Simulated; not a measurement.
# B2Na2P4K4, a composed functional: a self-consistent calculation at fixed positions

Program: an electronic-structure code (development build), plane waves with its own PAW datasets. The cell is disordered. It was generated, and needn't be a real material.

## Input

Lengths are in Å, energies in eV and positions fractional. Keys for the starting density, mixing and convergence are left out.

```yaml
crystal:
  lattice:
    - [6.017533, -1.76782, 1.149605]
    - [-0.602184, 7.81397, 0.292008]
    - [0.741341, -0.705098, 7.822034]
  atoms:
    - { symbol: B, position: [0.729113, 0.822529, 0.641006] }
    - { symbol: Na, position: [0.841017, 0.183552, 0.947541] }
    - { symbol: Na, position: [0.432395, 0.797636, 0.054571] }
    - { symbol: P, position: [0.23558, 0.308681, 0.643787] }
    - { symbol: P, position: [0.863198, 0.141367, 0.563871] }
    - { symbol: K, position: [0.547259, 0.446547, 0.198258] }
    - { symbol: K, position: [0.14362, 0.847853, 0.759631] }
    - { symbol: B, position: [0.300399, 0.282884, 0.93078] }
    - { symbol: P, position: [0.588085, 0.121847, 0.372414] }
    - { symbol: P, position: [0.629448, 0.532722, 0.781564] }
    - { symbol: K, position: [0.939373, 0.919305, 0.234946] }
    - { symbol: K, position: [0.00335, 0.528973, 0.420408] }
kpoints:
  mp_grid: { grid: [3, 3, 3], shift: [0.5, 0.0, 0.5] }
magnetization:
  spin_polarized: false
scf:
  occupations: { method: fermi_dirac }
  lower_state_search: "off"
hamiltonian:
  pseudopotentials: { kind: paw }
  xc: { exchange: r2scan, correlation: pbe }
basis:
  ecutwfc: 500
```

## Result

- Free energy: -12489.9151 eV per cell, -1040.8263 eV per atom (its zero depends on the PAW datasets)
- Energy extrapolated to zero smearing: -12489.7989 eV per cell
- Valence electrons: 80
- k-points at the start of the run: 14
- Spin: not polarised

Electrons near each atom are the smooth valence density's integral over a sphere (radii in Å: B 1.15, Na 1.40, P 1.39, K 1.40). The spheres may overlap, only waves up to 11 Å⁻¹ are summed, and the values aren't ionic charges.

| Atom | Electrons |
|---|---|
| B 1 | 2.13 |
| Na 2 | 8.25 |
| Na 3 | 8.20 |
| P 4 | 4.12 |
| P 5 | 4.21 |
| K 6 | 7.87 |
| K 7 | 7.83 |
| B 8 | 2.15 |
| P 9 | 4.13 |
| P 10 | 4.17 |
| K 11 | 7.88 |
| K 12 | 7.86 |

Long-wave Fourier components of the smooth valence density, as its integral over the cell times exp(-iG·r), in electrons:

| h k l | d, Å | Re | Im |
|---|---|---|---|
| 0 0 1 | 7.537 | 4.38 | -1.88 |
| 0 1 0 | 7.362 | 2.84 | -0.55 |
| 1 0 0 | 5.735 | 4.40 | 6.48 |
| 1 -1 0 | 5.526 | 0.65 | 2.82 |
| 0 1 1 | 5.389 | 6.26 | 4.88 |
| 1 0 1 | 5.376 | -4.81 | 4.40 |
| 0 1 -1 | 5.151 | 3.69 | -0.49 |
| 1 -1 1 | 5.092 | 1.22 | 5.41 |
| 1 0 -1 | 4.035 | -15.6 | -4.82 |
| 1 -1 -1 | 4.011 | 1.60 | 7.59 |
| 1 1 0 | 3.923 | 15.5 | 0.57 |
| 1 1 1 | 3.848 | 20.9 | -10.5 |
| 0 0 2 | 3.768 | -2.47 | -0.19 |
| 1 -2 0 | 3.727 | -8.63 | 8.97 |

This state isn't known to be the ground state.
